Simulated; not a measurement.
# F6TiK2, LDA: a self-consistent calculation at fixed positions

Program: an electronic-structure code (development build), plane waves with its own PAW datasets. The cell matches entry 2310962 of the Crystallography Open Database, at 1.042 times its volume per atom.

## Input

Lengths are in Å, energies in eV and positions fractional. Keys for the starting density, mixing and convergence are left out.

```yaml
crystal:
  lattice:
    - [5.79401402, 0.0, 0.0]
    - [-2.89700701, 5.01776821, 0.0]
    - [0.0, 0.0, 4.72037257]
  atoms:
    - { symbol: F, position: [0.156, 0.844, 0.244] }
    - { symbol: F, position: [0.156, 0.312, 0.244] }
    - { symbol: F, position: [0.688, 0.844, 0.244] }
    - { symbol: F, position: [0.844, 0.156, 0.756] }
    - { symbol: F, position: [0.312, 0.156, 0.756] }
    - { symbol: F, position: [0.844, 0.688, 0.756] }
    - { symbol: Ti, position: [0.0, 0.0, 0.0] }
    - { symbol: K, position: [0.3333, 0.6667, 0.7] }
    - { symbol: K, position: [0.6667, 0.3333, 0.3] }
kpoints:
  mp_grid: { grid: [4, 4, 4], shift: [0.0, 0.0, 0.0] }
magnetization:
  spin_polarized: false
scf:
  occupations: { method: gaussian, width: 0.0131 }
hamiltonian:
  pseudopotentials: { kind: paw }
  xc: lda
basis:
  ecutwfc: 420
```

## Result

- Free energy: -10217.5842 eV per cell, -1135.2871 eV per atom (its zero depends on the PAW datasets)
- Energy extrapolated to zero smearing: -10217.5842 eV per cell
- Valence electrons: 72
- k-points at the start of the run: 24
- Spin: not polarised

Electrons near each atom are the smooth valence density's integral over a sphere (radii in Å: F 0.96, Ti 1.40, K 1.40). The spheres may overlap, only waves up to 11 Å⁻¹ are summed, and the values aren't ionic charges.

| Atom | Electrons |
|---|---|
| F 1 | 6.66 |
| F 2 | 6.66 |
| F 3 | 6.66 |
| F 4 | 6.66 |
| F 5 | 6.66 |
| F 6 | 6.66 |
| Ti 7 | 11.74 |
| K 8 | 7.80 |
| K 9 | 7.80 |

Long-wave Fourier components of the smooth valence density, as its integral over the cell times exp(-iG·r), in electrons:

| h k l | d, Å | Re | Im |
|---|---|---|---|
| 0 1 0 | 5.018 | 12.0 | 0.00 |
| 1 0 0 | 5.018 | 12.0 | 0.00 |
| 1 -1 0 | 5.018 | 12.0 | 0.00 |
| 0 0 1 | 4.720 | 6.40 | 0.00 |
| 0 1 1 | 3.438 | 9.09 | 0.00 |
| 0 1 -1 | 3.438 | 10.5 | 0.00 |
| 1 0 1 | 3.438 | 10.5 | 0.00 |
| 1 0 -1 | 3.438 | 9.09 | 0.00 |
| 1 -1 1 | 3.438 | 9.10 | 0.00 |
| 1 -1 -1 | 3.438 | 10.5 | 0.00 |
| 1 1 0 | 2.897 | 6.34 | 0.00 |
| 1 -2 0 | 2.897 | 6.34 | 0.00 |
| 2 -1 0 | 2.897 | 6.34 | 0.00 |
| 0 2 0 | 2.509 | -12.5 | 0.00 |

This state isn't known to be the ground state.
